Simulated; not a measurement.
# Cd4Te4La4, PBE: a self-consistent calculation at fixed positions

Program: an electronic-structure code (development build), plane waves with its own PAW datasets. The cell is a known structure type with other elements put in, then strained and with its atoms displaced. It was generated, and needn't be a real material.

## Input

Lengths are in Å, energies in eV and positions fractional. Keys for the starting density, mixing and convergence are left out.

```yaml
crystal:
  lattice:
    - [7.958311, 0.108834, 0.062995]
    - [0.064936, 4.841475, -0.029612]
    - [0.073288, -0.057739, 9.384365]
  atoms:
    - { symbol: Cd, position: [0.154014, 0.256802, 0.078271] }
    - { symbol: Cd, position: [0.355511, 0.7813, 0.55206] }
    - { symbol: Cd, position: [0.625641, 0.24722, 0.455131] }
    - { symbol: Cd, position: [0.858707, 0.744147, 0.959615] }
    - { symbol: Te, position: [0.235959, 0.270099, 0.370372] }
    - { symbol: Te, position: [0.242242, 0.729015, 0.894891] }
    - { symbol: Te, position: [0.753474, 0.246194, 0.149806] }
    - { symbol: Te, position: [0.716657, 0.838089, 0.625933] }
    - { symbol: La, position: [0.039414, 0.226294, 0.686176] }
    - { symbol: La, position: [0.471385, 0.760324, 0.184118] }
    - { symbol: La, position: [0.544269, 0.260522, 0.829616] }
    - { symbol: La, position: [0.964571, 0.778555, 0.341124] }
kpoints:
  mp_grid: { grid: [3, 4, 2], shift: [0.5, 0.5, 0.5] }
magnetization:
  spin_polarized: false
scf:
  occupations: { method: fermi_dirac, width: 0.0384 }
  lower_state_search: "off"
hamiltonian:
  pseudopotentials: { kind: paw }
  xc: pbe
basis:
  ecutwfc: 420
```

## Result

- Free energy: -85944.6699 eV per cell, -7162.0558 eV per atom (its zero depends on the PAW datasets)
- Energy extrapolated to zero smearing: -85944.6390 eV per cell
- Valence electrons: 188
- k-points at the start of the run: 12
- Spin: not polarised

Electrons near each atom are the smooth valence density's integral over a sphere (radii in Å: Cd 1.40, Te 1.40, La 1.40). The spheres may overlap, only waves up to 11 Å⁻¹ are summed, and the values aren't ionic charges.

| Atom | Electrons |
|---|---|
| Cd 1 | 18.74 |
| Cd 2 | 18.72 |
| Cd 3 | 18.79 |
| Cd 4 | 18.70 |
| Te 5 | 14.18 |
| Te 6 | 14.12 |
| Te 7 | 14.14 |
| Te 8 | 14.21 |
| La 9 | 8.17 |
| La 10 | 8.19 |
| La 11 | 8.19 |
| La 12 | 8.21 |

Long-wave Fourier components of the smooth valence density, as its integral over the cell times exp(-iG·r), in electrons:

| h k l | d, Å | Re | Im |
|---|---|---|---|
| 0 0 1 | 9.383 | -1.77 | -6.14 |
| 1 0 0 | 7.955 | -3.01 | -1.96 |
| 1 0 1 | 6.116 | 27.5 | -4.60 |
| 1 0 -1 | 6.021 | 32.1 | 2.78 |
| 0 1 0 | 4.840 | 8.32 | -2.26 |
| 0 0 2 | 4.691 | 33.7 | -4.77 |
| 0 1 -1 | 4.324 | 21.9 | -0.91 |
| 0 1 1 | 4.279 | -41.9 | 8.54 |
| 1 1 0 | 4.186 | -2.26 | 6.82 |
| 1 -1 0 | 4.086 | -2.50 | 7.29 |
| 1 0 2 | 4.070 | 7.70 | -0.72 |
| 1 0 -2 | 4.013 | -13.1 | -4.28 |
| 2 0 0 | 3.978 | -36.9 | -8.38 |
| 1 1 -1 | 3.826 | -8.46 | -2.18 |

This state isn't known to be the ground state.
